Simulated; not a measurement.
# F6TiRb2K, PBE: a self-consistent calculation at fixed positions

Program: an electronic-structure code (development build), plane waves with its own PAW datasets. The cell is a slab in vacuum. It was generated, and needn't be a real material.

## Input

Lengths are in Å, energies in eV and positions fractional. Keys for the starting density, mixing and convergence are left out.

```yaml
crystal:
  lattice:
    - [6.165394, 0.0, 0.0]
    - [3.093375, 5.335764, 0.0]
    - [0.0, 0.0, 16.090649]
  atoms:
    - { symbol: F, position: [0.276344, 0.266808, 0.050113] }
    - { symbol: F, position: [0.985326, 0.415102, 0.186076] }
    - { symbol: F, position: [0.9772, 0.976974, 0.187184] }
    - { symbol: F, position: [0.267025, 0.842572, 0.049962] }
    - { symbol: F, position: [0.407235, 0.983719, 0.188449] }
    - { symbol: F, position: [0.836915, 0.274423, 0.049352] }
    - { symbol: Ti, position: [0.129751, 0.126875, 0.116525] }
    - { symbol: Rb, position: [0.453792, 0.457095, 0.198437] }
    - { symbol: Rb, position: [0.793264, 0.793167, 0.041087] }
    - { symbol: K, position: [0.800531, 0.783792, 0.27064] }
kpoints:
  mp_grid: { grid: [4, 4, 1], shift: [0.0, 0.0, 0.0] }
magnetization:
  spin_polarized: false
scf:
  occupations: { method: fermi_dirac }
  lower_state_search: "off"
hamiltonian:
  pseudopotentials: { kind: paw }
  xc: pbe
basis:
  ecutwfc: 420
```

## Result

- Free energy: -15434.5534 eV per cell, -1543.4553 eV per atom (its zero depends on the PAW datasets)
- Energy extrapolated to zero smearing: -15434.4438 eV per cell
- Valence electrons: 81
- k-points at the start of the run: 10
- Spin: not polarised

Electrons near each atom are the smooth valence density's integral over a sphere (radii in Å: F 0.96, Ti 1.40, Rb 1.40, K 1.40). The spheres may overlap, only waves up to 11 Å⁻¹ are summed, and the values aren't ionic charges.

| Atom | Electrons |
|---|---|
| F 1 | 6.72 |
| F 2 | 6.75 |
| F 3 | 6.73 |
| F 4 | 6.72 |
| F 5 | 6.75 |
| F 6 | 6.71 |
| Ti 7 | 12.31 |
| Rb 8 | 7.44 |
| Rb 9 | 7.43 |
| K 10 | 7.90 |

Long-wave Fourier components of the smooth valence density, as the integral over the cell of the density times exp(-iG·r), in electrons:

| h k l | d, Å | Re | Im |
|---|---|---|---|
| 0 0 1 | 16.091 | 46.6 | -52.6 |
| 0 0 2 | 8.045 | -3.70 | -43.9 |
| 0 0 3 | 5.364 | -10.3 | -10.7 |
| 1 1 0 | 5.343 | -6.83 | -12.0 |
| 0 1 0 | 5.336 | 13.0 | -4.75 |
| 1 0 0 | 5.334 | 13.5 | -5.38 |
| 1 1 1 | 5.071 | -7.48 | -6.73 |
| 1 1 -1 | 5.071 | 5.33 | -16.9 |
| 0 1 1 | 5.065 | 7.26 | -16.2 |
| 0 1 -1 | 5.065 | 10.6 | -0.45 |
| 1 0 1 | 5.063 | 6.34 | -16.8 |
| 1 0 -1 | 5.063 | 11.2 | 0.20 |
| 1 1 2 | 4.451 | -11.5 | -5.90 |
| 1 1 -2 | 4.451 | 17.0 | -4.20 |

This state isn't known to be the ground state.
